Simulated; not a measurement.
# OPbSr3, a composed functional: a self-consistent calculation at fixed positions

Program: an electronic-structure code (development build), plane waves with its own PAW datasets. The cell is a known structure type with other elements put in, at an estimated volume. It was generated, and needn't be a real material.

## Input

Lengths are in Å, energies in eV and positions fractional. Keys for the starting density, mixing and convergence are left out.

```yaml
crystal:
  lattice:
    - [5.107721, 0.0, 0.0]
    - [0.0, 5.107721, 0.0]
    - [0.0, 0.0, 5.107721]
  atoms:
    - { symbol: O, position: [0.5, 0.5, 0.5] }
    - { symbol: Pb, position: [0.0, 0.0, 0.0] }
    - { symbol: Sr, position: [0.0, 0.5, 0.5] }
    - { symbol: Sr, position: [0.5, 0.0, 0.5] }
    - { symbol: Sr, position: [0.5, 0.5, 0.0] }
kpoints:
  mp_grid: { grid: [4, 4, 4], shift: [0.5, 0.5, 0.5] }
magnetization:
  spin_polarized: false
scf:
  occupations: { method: fermi_dirac, width: 0.0127 }
  lower_state_search: "off"
hamiltonian:
  pseudopotentials: { kind: paw }
  xc: { exchange: { rpw86: 0.51, b88: 0.49 }, correlation: lda }
basis:
  ecutwfc: 420
```

## Result

- Free energy: -23489.9700 eV per cell, -4697.9940 eV per atom (its zero depends on the PAW datasets)
- Energy extrapolated to zero smearing: -23489.9700 eV per cell
- Valence electrons: 50
- k-points at the start of the run: 4
- Spin: not polarised

Electrons near each atom are the smooth valence density's integral over a sphere (radii in Å: O 0.95, Pb 1.40, Sr 1.40). The spheres may overlap, only waves up to 11 Å⁻¹ are summed, and the values aren't ionic charges.

| Atom | Electrons |
|---|---|
| O 1 | 5.69 |
| Pb 2 | 12.23 |
| Sr 3 | 8.12 |
| Sr 4 | 8.12 |
| Sr 5 | 8.12 |

Long-wave Fourier components of the smooth valence density, as its integral over the cell times exp(-iG·r), in electrons:

| h k l | d, Å | Re | Im |
|---|---|---|---|
| 0 0 1 | 5.108 | -1.55 | 0.00 |
| 0 1 0 | 5.108 | -1.55 | 0.00 |
| 1 0 0 | 5.108 | -1.55 | 0.00 |
| 0 1 1 | 3.612 | 8.48 | 0.00 |
| 0 1 -1 | 3.612 | 8.48 | 0.00 |
| 1 0 1 | 3.612 | 8.48 | 0.00 |
| 1 0 -1 | 3.612 | 8.48 | 0.00 |
| 1 1 0 | 3.612 | 8.48 | 0.00 |
| 1 -1 0 | 3.612 | 8.48 | 0.00 |
| 1 1 1 | 2.949 | 16.4 | 0.00 |
| 1 1 -1 | 2.949 | 16.4 | 0.00 |
| 1 -1 1 | 2.949 | 16.4 | 0.00 |
| 1 -1 -1 | 2.949 | 16.4 | 0.00 |
| 0 0 2 | 2.554 | 21.5 | 0.00 |

This state isn't known to be the ground state.
